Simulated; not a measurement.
# SrFeO2, a composed functional: a self-consistent calculation at fixed positions

Program: an electronic-structure code (development build), plane waves with its own PAW datasets. The cell is strained, with displaced atoms. It was generated, and needn't be a real material.

## Input

Lengths are in Å, energies in eV and positions fractional. Keys for the starting density, mixing and convergence are left out.

```yaml
crystal:
  lattice:
    - [3.946246, 0.009574, 0.004911]
    - [0.009574, 3.949145, 0.010347]
    - [0.004276, 0.009008, 3.425656]
  atoms:
    - { symbol: Sr, position: [0.491366, 0.505505, 0.525151] }
    - { symbol: Fe, position: [0.024133, 0.997909, 0.970219] }
    - { symbol: O, position: [0.522243, 0.919313, 0.966956] }
    - { symbol: O, position: [0.966873, 0.465583, 0.068511] }
kpoints:
  mp_grid: { grid: [5, 5, 5], shift: [0.5, 0.5, 0.5] }
magnetization:
  spin_polarized: false
scf:
  occupations: { method: methfessel_paxton, width: 0.0112 }
  lower_state_search: "off"
hamiltonian:
  pseudopotentials: { kind: paw }
  xc:
    exchange: { pbe: { weight: 1.0, kappa: 0.721, mu: 0.271 } }
    correlation: pbe
basis:
  ecutwfc: 420
```

## Result

- Free energy: -9211.6043 eV per cell, -2302.9011 eV per atom (its zero depends on the PAW datasets)
- Energy extrapolated to zero smearing: -9211.6043 eV per cell
- Valence electrons: 38
- k-points at the start of the run: 63
- Spin: not polarised

Electrons near each atom are the smooth valence density's integral over a sphere (radii in Å: Sr 1.40, Fe 1.40, O 0.95). The spheres may overlap, only waves up to 11 Å⁻¹ are summed, and the values aren't ionic charges.

| Atom | Electrons |
|---|---|
| Sr 1 | 8.25 |
| Fe 2 | 15.93 |
| O 3 | 5.68 |
| O 4 | 5.65 |

Long-wave Fourier components of the smooth valence density, as its integral over the cell times exp(-iG·r), in electrons:

| h k l | d, Å | Re | Im |
|---|---|---|---|
| 0 1 0 | 3.949 | 6.22 | 1.77 |
| 1 0 0 | 3.946 | 6.56 | -0.52 |
| 0 0 1 | 3.426 | 15.7 | 2.09 |
| 1 1 0 | 2.798 | 7.24 | -4.78 |
| 1 -1 0 | 2.785 | 7.35 | 1.20 |
| 0 1 1 | 2.594 | 13.0 | 4.85 |
| 1 0 1 | 2.590 | 14.1 | -1.19 |
| 1 0 -1 | 2.584 | 12.9 | 1.14 |
| 0 1 -1 | 2.581 | 14.6 | -2.57 |
| 1 1 1 | 2.173 | 0.12 | -1.03 |
| 1 -1 -1 | 2.163 | 0.57 | -2.63 |
| 1 1 -1 | 2.161 | 0.33 | -6.46 |
| 1 -1 1 | 2.159 | 0.21 | 3.25 |
| 0 2 0 | 1.974 | 14.8 | 3.83 |

This state isn't known to be the ground state.
